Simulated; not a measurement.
# B2Lu, a composed functional: a self-consistent calculation at fixed positions

Program: an electronic-structure code (development build), plane waves with its own PAW datasets. The cell is a known structure type with other elements put in, at an estimated volume. It was generated, and needn't be a real material.

## Input

Lengths are in Å, energies in eV and positions fractional. Keys for the starting density, mixing and convergence are left out.

```yaml
crystal:
  lattice:
    - [1.60348, 2.777308, 0.0]
    - [-1.60348, 2.777308, 0.0]
    - [0.0, 0.0, 4.027698]
  atoms:
    - { symbol: B, position: [0.3333, 0.3334, 0.5] }
    - { symbol: B, position: [0.6666, 0.6667, 0.5] }
    - { symbol: Lu, position: [0.0, 0.0, 0.0] }
kpoints:
  mp_grid: { grid: [6, 6, 5], shift: [0.0, 0.0, 0.0] }
magnetization:
  spin_polarized: false
scf:
  occupations: { method: fermi_dirac, width: 0.1435 }
  lower_state_search: "off"
hamiltonian:
  pseudopotentials: { kind: paw }
  xc: { exchange: rpw86, correlation: lyp }
basis:
  ecutwfc: 420
```

## Result

- Free energy: -15109.8094 eV per cell, -5036.6031 eV per atom (its zero depends on the PAW datasets)
- Energy extrapolated to zero smearing: -15109.7746 eV per cell
- Valence electrons: 31
- k-points at the start of the run: 39
- Spin: not polarised

Electrons near each atom are the smooth valence density's integral over a sphere (radii in Å: B 1.15, Lu 1.40). The spheres may overlap, only waves up to 11 Å⁻¹ are summed, and the values aren't ionic charges.

| Atom | Electrons |
|---|---|
| B 1 | 3.05 |
| B 2 | 3.05 |
| Lu 3 | 23.09 |

Long-wave Fourier components of the smooth valence density, as its integral over the cell times exp(-iG·r), in electrons:

| h k l | d, Å | Re | Im |
|---|---|---|---|
| 0 0 1 | 4.028 | 15.8 | 0.00 |
| 1 0 0 | 2.777 | 15.1 | 0.00 |
| 0 1 0 | 2.777 | 15.1 | 0.00 |
| 1 1 0 | 2.777 | 15.1 | 0.00 |
| 1 0 1 | 2.286 | 15.0 | 0.00 |
| 1 0 -1 | 2.286 | 15.0 | 0.00 |
| 0 1 1 | 2.286 | 15.0 | 0.00 |
| 0 1 -1 | 2.286 | 15.0 | 0.00 |
| 1 1 1 | 2.286 | 15.0 | 0.00 |
| 1 1 -1 | 2.286 | 15.0 | 0.00 |
| 0 0 2 | 2.014 | 13.6 | 0.00 |
| 1 0 2 | 1.630 | 9.58 | 0.00 |
| 1 0 -2 | 1.630 | 9.58 | 0.00 |
| 0 1 2 | 1.630 | 9.58 | 0.00 |

This state isn't known to be the ground state.
